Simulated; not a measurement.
# As4Nb5Pd4, PBE: a self-consistent calculation at fixed positions

Program: an electronic-structure code (development build), plane waves with its own PAW datasets. The cell is strained, with displaced atoms. It was generated, and needn't be a real material.

## Input

Lengths are in Å, energies in eV and positions fractional. Keys for the starting density, mixing and convergence are left out.

```yaml
crystal:
  lattice:
    - [0.113926, 0.030379, 3.665773]
    - [5.052858, -5.391931, 1.948117]
    - [4.864173, 5.317172, -1.633858]
  atoms:
    - { symbol: As, position: [0.276006, 0.797141, 0.307172] }
    - { symbol: As, position: [0.042115, 0.706216, 0.8432] }
    - { symbol: As, position: [0.779134, 0.184286, 0.687255] }
    - { symbol: As, position: [0.931055, 0.325031, 0.182425] }
    - { symbol: Nb, position: [0.39299, 0.963758, 0.709476] }
    - { symbol: Nb, position: [0.286054, 0.314154, 0.925343] }
    - { symbol: Nb, position: [0.548425, 0.063059, 0.302447] }
    - { symbol: Nb, position: [0.652346, 0.702738, 0.04905] }
    - { symbol: Pd, position: [0.136799, 0.283692, 0.501178] }
    - { symbol: Pd, position: [0.407717, 0.465246, 0.30174] }
    - { symbol: Pd, position: [0.877591, 0.700572, 0.512044] }
    - { symbol: Pd, position: [0.566573, 0.504984, 0.69927] }
    - { symbol: Nb, position: [0.996434, 0.019098, 0.002174] }
kpoints:
  mp_grid: { grid: [5, 3, 3], shift: [0.0, 0.0, 0.0] }
magnetization:
  spin_polarized: false
scf:
  occupations: { method: fermi_dirac }
  lower_state_search: "off"
hamiltonian:
  pseudopotentials: { kind: paw }
  xc: pbe
basis:
  ecutwfc: 420
```

## Result

- Free energy: -70079.5844 eV per cell, -5390.7373 eV per atom (its zero depends on the PAW datasets)
- Energy extrapolated to zero smearing: -70079.4840 eV per cell
- Valence electrons: 197
- k-points at the start of the run: 23
- Spin: not polarised

Electrons near each atom are the smooth valence density's integral over a sphere (radii in Å: As 1.40, Nb 1.40, Pd 1.40). The spheres may overlap, only waves up to 11 Å⁻¹ are summed, and the values aren't ionic charges.

| Atom | Electrons |
|---|---|
| As 1 | 14.66 |
| As 2 | 15.00 |
| As 3 | 15.02 |
| As 4 | 15.14 |
| Nb 5 | 11.61 |
| Nb 6 | 11.55 |
| Nb 7 | 11.52 |
| Nb 8 | 11.72 |
| Pd 9 | 17.88 |
| Pd 10 | 17.91 |
| Pd 11 | 17.61 |
| Pd 12 | 17.71 |
| Nb 13 | 11.78 |

Long-wave Fourier components of the smooth valence density, as its integral over the cell times exp(-iG·r), in electrons:

| h k l | d, Å | Re | Im |
|---|---|---|---|
| 0 1 0 | 7.335 | -16.5 | -4.75 |
| 0 0 1 | 7.224 | -14.4 | 1.99 |
| 0 1 -1 | 5.369 | 10.0 | 1.50 |
| 0 1 1 | 4.951 | 6.36 | 6.54 |
| 0 2 0 | 3.668 | -22.0 | 0.84 |
| 0 0 2 | 3.612 | -16.7 | 1.94 |
| 1 1 0 | 3.505 | 3.51 | -2.40 |
| 1 0 0 | 3.482 | 3.72 | -4.59 |
| 1 1 -1 | 3.447 | 14.6 | -3.40 |
| 0 2 -1 | 3.383 | -14.2 | 0.96 |
| 1 0 -1 | 3.365 | 18.4 | -3.28 |
| 0 1 -2 | 3.350 | 18.9 | 4.67 |
| 0 2 1 | 3.168 | 24.9 | 2.92 |
| 0 1 2 | 3.141 | -9.96 | 4.52 |

This state isn't known to be the ground state.
